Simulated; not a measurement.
# La2Tl4As4, r2SCAN: a self-consistent calculation at fixed positions

Program: an electronic-structure code (development build), plane waves with its own PAW datasets. The cell is a known structure type with other elements put in, at an estimated volume. It was generated, and needn't be a real material.

## Input

Lengths are in Å, energies in eV and positions fractional. Keys for the starting density, mixing and convergence are left out.

```yaml
crystal:
  lattice:
    - [4.234977, 0.0, 0.0]
    - [-2.117489, 3.667599, 0.0]
    - [0.0, 0.0, 18.009349]
  atoms:
    - { symbol: La, position: [0.0, 0.0, 0.5] }
    - { symbol: La, position: [0.0, 0.0, 0.0] }
    - { symbol: Tl, position: [0.6667, 0.3333, 0.32729] }
    - { symbol: Tl, position: [0.3334, 0.6667, 0.82729] }
    - { symbol: Tl, position: [0.6667, 0.3333, 0.17271] }
    - { symbol: Tl, position: [0.3333, 0.6666, 0.67271] }
    - { symbol: As, position: [0.3333, 0.6667, 0.39253] }
    - { symbol: As, position: [0.6666, 0.3333, 0.89253] }
    - { symbol: As, position: [0.3333, 0.6667, 0.10747] }
    - { symbol: As, position: [0.6667, 0.3334, 0.60747] }
kpoints:
  mp_grid: { grid: [5, 5, 1], shift: [0.0, 0.0, 0.5] }
magnetization:
  spin_polarized: false
scf:
  occupations: { method: gaussian, width: 0.0436 }
  lower_state_search: "off"
hamiltonian:
  pseudopotentials: { kind: paw }
  xc: r2scan
basis:
  ecutwfc: 500
```

## Result

- Free energy: -77826.9139 eV per cell, -7782.6914 eV per atom (its zero depends on the PAW datasets)
- Energy extrapolated to zero smearing: -77826.9005 eV per cell
- Valence electrons: 134
- k-points at the start of the run: 9
- Spin: not polarised

Electrons near each atom are the smooth valence density's integral over a sphere (radii in Å: La 1.40, Tl 1.40, As 1.40). The spheres may overlap, only waves up to 11 Å⁻¹ are summed, and the values aren't ionic charges.

| Atom | Electrons |
|---|---|
| La 1 | 8.19 |
| La 2 | 8.19 |
| Tl 3 | 11.41 |
| Tl 4 | 11.41 |
| Tl 5 | 11.41 |
| Tl 6 | 11.41 |
| As 7 | 14.21 |
| As 8 | 14.21 |
| As 9 | 14.21 |
| As 10 | 14.21 |

Long-wave Fourier components of the smooth valence density, as its integral over the cell times exp(-iG·r), in electrons:

| h k l | d, Å | Re | Im |
|---|---|---|---|
| 0 0 2 | 9.005 | 4.61 | 0.00 |
| 0 0 4 | 4.502 | -45.2 | 0.00 |
| 0 1 0 | 3.668 | -28.9 | 0.00 |
| 1 0 0 | 3.668 | -28.9 | 0.00 |
| 1 -1 0 | 3.668 | -28.9 | 0.00 |
| 0 1 1 | 3.594 | -0.77 | -0.01 |
| 0 1 -1 | 3.594 | 0.78 | 0.01 |
| 1 0 1 | 3.594 | 0.77 | -0.01 |
| 1 0 -1 | 3.594 | -0.78 | 0.01 |
| 1 -1 1 | 3.594 | -0.77 | 0.02 |
| 1 -1 -1 | 3.594 | 0.77 | -0.02 |
| 0 1 2 | 3.397 | 13.7 | 0.01 |
| 0 1 -2 | 3.397 | 13.6 | -0.01 |
| 1 0 2 | 3.397 | 13.7 | -0.01 |

This state isn't known to be the ground state.
